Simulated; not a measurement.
# Sn2Cd2S8Li4, PBE: a self-consistent calculation at fixed positions

Program: an electronic-structure code (development build), plane waves with its own PAW datasets. The cell is strained, with displaced atoms. It was generated, and needn't be a real material.

## Input

Lengths are in Å, energies in eV and positions fractional. Keys for the starting density, mixing and convergence are left out.

```yaml
crystal:
  lattice:
    - [8.032269, -0.05849, -0.193242]
    - [-0.051233, 6.954708, -0.109452]
    - [-0.15761, -0.101916, 6.608576]
  atoms:
    - { symbol: Sn, position: [0.513935, 0.180429, 0.827254] }
    - { symbol: Sn, position: [0.007975, 0.840687, 0.31572] }
    - { symbol: Cd, position: [0.501053, 0.843906, 0.301309] }
    - { symbol: Cd, position: [0.993806, 0.15532, 0.806762] }
    - { symbol: S, position: [0.49543, 0.179735, 0.176196] }
    - { symbol: S, position: [0.988844, 0.833138, 0.67359] }
    - { symbol: S, position: [0.502743, 0.841946, 0.675343] }
    - { symbol: S, position: [0.000823, 0.154036, 0.180111] }
    - { symbol: S, position: [0.246239, 0.341683, 0.689488] }
    - { symbol: S, position: [0.233228, 0.653553, 0.184142] }
    - { symbol: S, position: [0.745479, 0.312772, 0.691041] }
    - { symbol: S, position: [0.7623, 0.64892, 0.183961] }
    - { symbol: Li, position: [0.260124, 0.331553, 0.273998] }
    - { symbol: Li, position: [0.25053, 0.657793, 0.805978] }
    - { symbol: Li, position: [0.738671, 0.334219, 0.303847] }
    - { symbol: Li, position: [0.744766, 0.655986, 0.784577] }
kpoints:
  mp_grid: { grid: [3, 3, 3], shift: [0.5, 0.5, 0.5] }
magnetization:
  spin_polarized: false
scf:
  occupations: { method: fermi_dirac }
  lower_state_search: "off"
hamiltonian:
  pseudopotentials: { kind: paw }
  xc: pbe
basis:
  ecutwfc: 420
```

## Result

- Free energy: -36605.5482 eV per cell, -2287.8468 eV per atom (its zero depends on the PAW datasets)
- Energy extrapolated to zero smearing: -36605.5482 eV per cell
- Valence electrons: 128
- k-points at the start of the run: 14
- Spin: not polarised

Electrons near each atom are the smooth valence density's integral over a sphere (radii in Å: Sn 1.40, Cd 1.40, S 1.32, Li 1.40). The spheres may overlap, only waves up to 11 Å⁻¹ are summed, and the values aren't ionic charges.

| Atom | Electrons |
|---|---|
| Sn 1 | 12.37 |
| Sn 2 | 12.35 |
| Cd 3 | 18.74 |
| Cd 4 | 18.92 |
| S 5 | 5.47 |
| S 6 | 5.43 |
| S 7 | 5.33 |
| S 8 | 5.39 |
| S 9 | 5.28 |
| S 10 | 5.35 |
| S 11 | 5.48 |
| S 12 | 5.31 |
| Li 13 | 2.89 |
| Li 14 | 2.79 |
| Li 15 | 2.84 |
| Li 16 | 2.75 |

Long-wave Fourier components of the smooth valence density, as the integral over the cell of the density times exp(-iG·r), in electrons:

| h k l | d, Å | Re | Im |
|---|---|---|---|
| 1 0 0 | 8.025 | 0.54 | 1.59 |
| 0 1 0 | 6.952 | 26.5 | -1.66 |
| 0 0 1 | 6.600 | 1.71 | -0.56 |
| 1 -1 0 | 5.296 | -0.24 | 8.86 |
| 1 0 -1 | 5.223 | 4.60 | -11.6 |
| 1 1 0 | 5.214 | 3.21 | -6.29 |
| 1 0 1 | 4.981 | -0.41 | 11.5 |
| 0 1 -1 | 4.864 | -36.8 | -16.1 |
| 0 1 1 | 4.713 | 34.8 | -16.8 |
| 1 1 -1 | 4.205 | 3.30 | -7.64 |
| 1 -1 -1 | 4.146 | 3.65 | -6.98 |
| 1 -1 1 | 4.115 | -0.71 | 6.14 |
| 2 0 0 | 4.012 | 42.1 | -1.91 |
| 1 1 1 | 3.986 | 0.97 | 9.55 |

This state isn't known to be the ground state.
